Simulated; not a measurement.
# Ge5V2, PBE: a self-consistent calculation at fixed positions

Program: an electronic-structure code (development build), plane waves with its own PAW datasets. The cell is a crystal's, with a point defect. It was generated, and needn't be a real material.

## Input

Lengths are in Å, energies in eV and positions fractional. Keys for the starting density, mixing and convergence are left out.

```yaml
crystal:
  lattice:
    - [4.743563, 0.003776, 0.011252]
    - [0.003776, 4.740325, -0.012405]
    - [0.011252, -0.012405, 4.740021]
  atoms:
    - { symbol: Ge, position: [0.221485, 0.074774, 0.492655] }
    - { symbol: Ge, position: [0.465593, 0.721848, 0.040748] }
    - { symbol: Ge, position: [0.489733, 0.213289, 0.995416] }
    - { symbol: Ge, position: [0.052562, 0.507686, 0.735847] }
    - { symbol: Ge, position: [0.988369, 0.507425, 0.237169] }
    - { symbol: V, position: [0.024004, 0.02307, 0.990221] }
    - { symbol: V, position: [0.513137, 0.472269, 0.491367] }
kpoints:
  mp_grid: { grid: [4, 4, 4], shift: [0.5, 0.0, 0.5] }
magnetization:
  spin_polarized: false
scf:
  occupations: { method: gaussian, width: 0.0101 }
  lower_state_search: "off"
hamiltonian:
  pseudopotentials: { kind: paw }
  xc: pbe
basis:
  ecutwfc: 420
```

## Result

- Free energy: -27295.4809 eV per cell, -3899.3544 eV per atom (its zero depends on the PAW datasets)
- Energy extrapolated to zero smearing: -27295.4807 eV per cell
- Valence electrons: 96
- k-points at the start of the run: 32
- Spin: not polarised

Electrons near each atom are the smooth valence density's integral over a sphere (radii in Å: Ge 1.40, V 1.40). The spheres may overlap, only waves up to 11 Å⁻¹ are summed, and the values aren't ionic charges.

| Atom | Electrons |
|---|---|
| Ge 1 | 13.37 |
| Ge 2 | 13.41 |
| Ge 3 | 13.47 |
| Ge 4 | 13.49 |
| Ge 5 | 13.42 |
| V 6 | 12.56 |
| V 7 | 12.49 |

Long-wave Fourier components of the smooth valence density, as its integral over the cell times exp(-iG·r), in electrons:

| h k l | d, Å | Re | Im |
|---|---|---|---|
| 1 0 0 | 4.744 | 1.65 | -18.6 |
| 0 1 0 | 4.740 | -12.3 | -7.56 |
| 0 0 1 | 4.740 | 11.3 | -3.14 |
| 1 0 1 | 3.361 | -0.71 | 8.23 |
| 0 1 -1 | 3.361 | 6.67 | 3.53 |
| 1 1 0 | 3.356 | -4.20 | -7.76 |
| 1 -1 0 | 3.350 | 1.90 | -8.80 |
| 1 0 -1 | 3.345 | -7.09 | 2.83 |
| 0 1 1 | 3.343 | 11.9 | 5.82 |
| 1 -1 1 | 2.745 | -8.68 | 8.81 |
| 1 1 -1 | 2.739 | 9.36 | 6.01 |
| 1 1 1 | 2.738 | -3.17 | 5.62 |
| 1 -1 -1 | 2.727 | -5.65 | 8.52 |
| 2 0 0 | 2.372 | 36.0 | -5.41 |

This state isn't known to be the ground state.
